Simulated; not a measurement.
# Hf2Br8, Hartree-Fock: a self-consistent calculation at fixed positions

Program: an electronic-structure code (development build), plane waves with its own PAW datasets. The cell is a known structure type with other elements put in, at an estimated volume. It was generated, and needn't be a real material.

## Input

Lengths are in Å, energies in eV and positions fractional. Keys for the starting density, mixing and convergence are left out.

```yaml
crystal:
  lattice:
    - [6.57667, 0.0, 0.0]
    - [0.0, 7.668104, 0.0]
    - [-2.103495, 0.0, 6.091709]
  atoms:
    - { symbol: Hf, position: [0.5, 0.33737, 0.25] }
    - { symbol: Hf, position: [0.5, 0.66263, 0.75] }
    - { symbol: Br, position: [0.2742, 0.6063, 0.0029] }
    - { symbol: Br, position: [0.7258, 0.6063, 0.4971] }
    - { symbol: Br, position: [0.7258, 0.3937, 0.9971] }
    - { symbol: Br, position: [0.2742, 0.3937, 0.5029] }
    - { symbol: Br, position: [0.2443, 0.1375, 0.0233] }
    - { symbol: Br, position: [0.7557, 0.1375, 0.4767] }
    - { symbol: Br, position: [0.7557, 0.8625, 0.9767] }
    - { symbol: Br, position: [0.2443, 0.8625, 0.5233] }
kpoints:
  mp_grid: { grid: [2, 1, 2], shift: [0, 0, 0] }
magnetization:
  spin_polarized: false
scf:
  occupations: { method: fermi_dirac, width: 0.0238 }
hamiltonian:
  pseudopotentials: { kind: paw }
  xc: hf
basis:
  ecutwfc: 420
```

## Result

The hybrid ran on the mesh above. Its free energy and density were then corrected to a 3×3×3 mesh, by adding the change that a PBE run showed between the two meshes.

- Free energy: -53161.1185 eV per cell, -5316.1119 eV per atom (its zero depends on the PAW datasets)
- Valence electrons: 108
- k-points at the start of the run: 4
- Spin: not polarised

Electrons near each atom are the smooth valence density's integral over a sphere (radii in Å: Hf 1.40, Br 1.40). The spheres may overlap, only waves up to 11 Å⁻¹ are summed, and the values aren't ionic charges.

| Atom | Electrons |
|---|---|
| Hf 1 | 23.81 |
| Hf 2 | 23.81 |
| Br 3 | 6.28 |
| Br 4 | 6.28 |
| Br 5 | 6.28 |
| Br 6 | 6.28 |
| Br 7 | 6.27 |
| Br 8 | 6.27 |
| Br 9 | 6.27 |
| Br 10 | 6.27 |

Long-wave Fourier components of the smooth valence density, as the integral over the cell of the density times exp(-iG·r), in electrons:

| h k l | d, Å | Re | Im |
|---|---|---|---|
| 0 1 0 | 7.668 | -28.0 | 0.00 |
| 1 0 0 | 6.216 | -48.5 | 0.00 |
| 1 1 0 | 4.829 | 25.0 | 0.00 |
| 1 -1 0 | 4.829 | 25.0 | 0.00 |
| 0 1 1 | 4.770 | -38.2 | 0.00 |
| 0 1 -1 | 4.770 | 38.2 | 0.00 |
| 1 1 -1 | 4.361 | -37.9 | 0.00 |
| 1 -1 -1 | 4.361 | 37.9 | 0.00 |
| 0 2 0 | 3.834 | -16.8 | 0.00 |
| 1 1 1 | 3.389 | 29.1 | 0.00 |
| 1 -1 1 | 3.389 | -29.1 | 0.00 |
| 1 2 0 | 3.263 | 15.8 | 0.00 |
| 1 -2 0 | 3.263 | 15.8 | 0.00 |
| 0 2 1 | 3.245 | 29.8 | 0.00 |

This state isn't known to be the ground state.
